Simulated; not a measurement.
# Si6Gd10, PBE: a self-consistent calculation at fixed positions

Program: an electronic-structure code (development build), plane waves with its own PAW datasets. The cell matches entry 1533596 of the Crystallography Open Database, at 1.006 times its volume per atom.

## Input

Lengths are in Å, energies in eV and positions fractional. Keys for the starting density, mixing and convergence are left out.

```yaml
crystal:
  lattice:
    - [4.26477, 7.386794, 0.0]
    - [-4.26477, 7.386794, 0.0]
    - [0.0, 0.0, 6.432848]
  atoms:
    - { symbol: Si, position: [0.6044, 0.3956, 0.25] }
    - { symbol: Si, position: [0.6044, 0.0, 0.75] }
    - { symbol: Si, position: [0.0, 0.6044, 0.25] }
    - { symbol: Si, position: [0.3956, 0.6044, 0.75] }
    - { symbol: Si, position: [0.3956, 0.0, 0.25] }
    - { symbol: Si, position: [0.0, 0.3956, 0.75] }
    - { symbol: Gd, position: [0.3333, 0.3334, 0.0] }
    - { symbol: Gd, position: [0.6666, 0.6667, 0.5] }
    - { symbol: Gd, position: [0.6667, 0.6666, 0.0] }
    - { symbol: Gd, position: [0.3334, 0.3333, 0.5] }
    - { symbol: Gd, position: [0.2424, 0.7576, 0.25] }
    - { symbol: Gd, position: [0.2424, 0.0, 0.75] }
    - { symbol: Gd, position: [0.0, 0.2424, 0.25] }
    - { symbol: Gd, position: [0.7576, 0.2424, 0.75] }
    - { symbol: Gd, position: [0.7576, 0.0, 0.25] }
    - { symbol: Gd, position: [0.0, 0.7576, 0.75] }
kpoints:
  mp_grid: { grid: [3, 3, 3], shift: [0.0, 0.0, 0.0] }
magnetization:
  spin_polarized: false
scf:
  occupations: { method: fermi_dirac }
  lower_state_search: "off"
hamiltonian:
  pseudopotentials: { kind: paw }
  xc: pbe
basis:
  ecutwfc: 420
```

## Result

- Free energy: -97076.9685 eV per cell, -6067.3105 eV per atom (its zero depends on the PAW datasets)
- Energy extrapolated to zero smearing: -97072.9738 eV per cell
- Valence electrons: 204
- k-points at the start of the run: 10
- Spin: not polarised

Electrons near each atom are the smooth valence density's integral over a sphere (radii in Å: Si 1.40, Gd 1.40). The spheres may overlap, only waves up to 11 Å⁻¹ are summed, and the values aren't ionic charges.

| Atom | Electrons |
|---|---|
| Si 1 | 3.25 |
| Si 2 | 3.25 |
| Si 3 | 3.25 |
| Si 4 | 3.25 |
| Si 5 | 3.25 |
| Si 6 | 3.25 |
| Gd 7 | 15.91 |
| Gd 8 | 15.91 |
| Gd 9 | 15.91 |
| Gd 10 | 15.91 |
| Gd 11 | 15.84 |
| Gd 12 | 15.84 |
| Gd 13 | 15.84 |
| Gd 14 | 15.84 |
| Gd 15 | 15.84 |
| Gd 16 | 15.84 |

Long-wave Fourier components of the smooth valence density, as its integral over the cell times exp(-iG·r), in electrons:

| h k l | d, Å | Re | Im |
|---|---|---|---|
| 1 0 0 | 7.387 | -0.87 | 0.00 |
| 0 1 0 | 7.387 | -0.87 | 0.00 |
| 1 1 0 | 7.387 | -0.85 | 0.00 |
| 1 -1 0 | 4.265 | 23.5 | 0.00 |
| 2 1 0 | 4.265 | 23.5 | 0.00 |
| 1 2 0 | 4.265 | 23.5 | 0.00 |
| 2 0 0 | 3.693 | -43.5 | 0.00 |
| 0 2 0 | 3.693 | -43.5 | 0.00 |
| 2 2 0 | 3.693 | -43.6 | 0.00 |
| 1 -1 1 | 3.555 | 38.1 | 0.00 |
| 1 -1 -1 | 3.555 | -38.1 | 0.00 |
| 2 1 1 | 3.555 | -38.1 | 0.00 |
| 2 1 -1 | 3.555 | 38.1 | 0.00 |
| 1 2 1 | 3.555 | 38.1 | 0.00 |

This state isn't known to be the ground state.
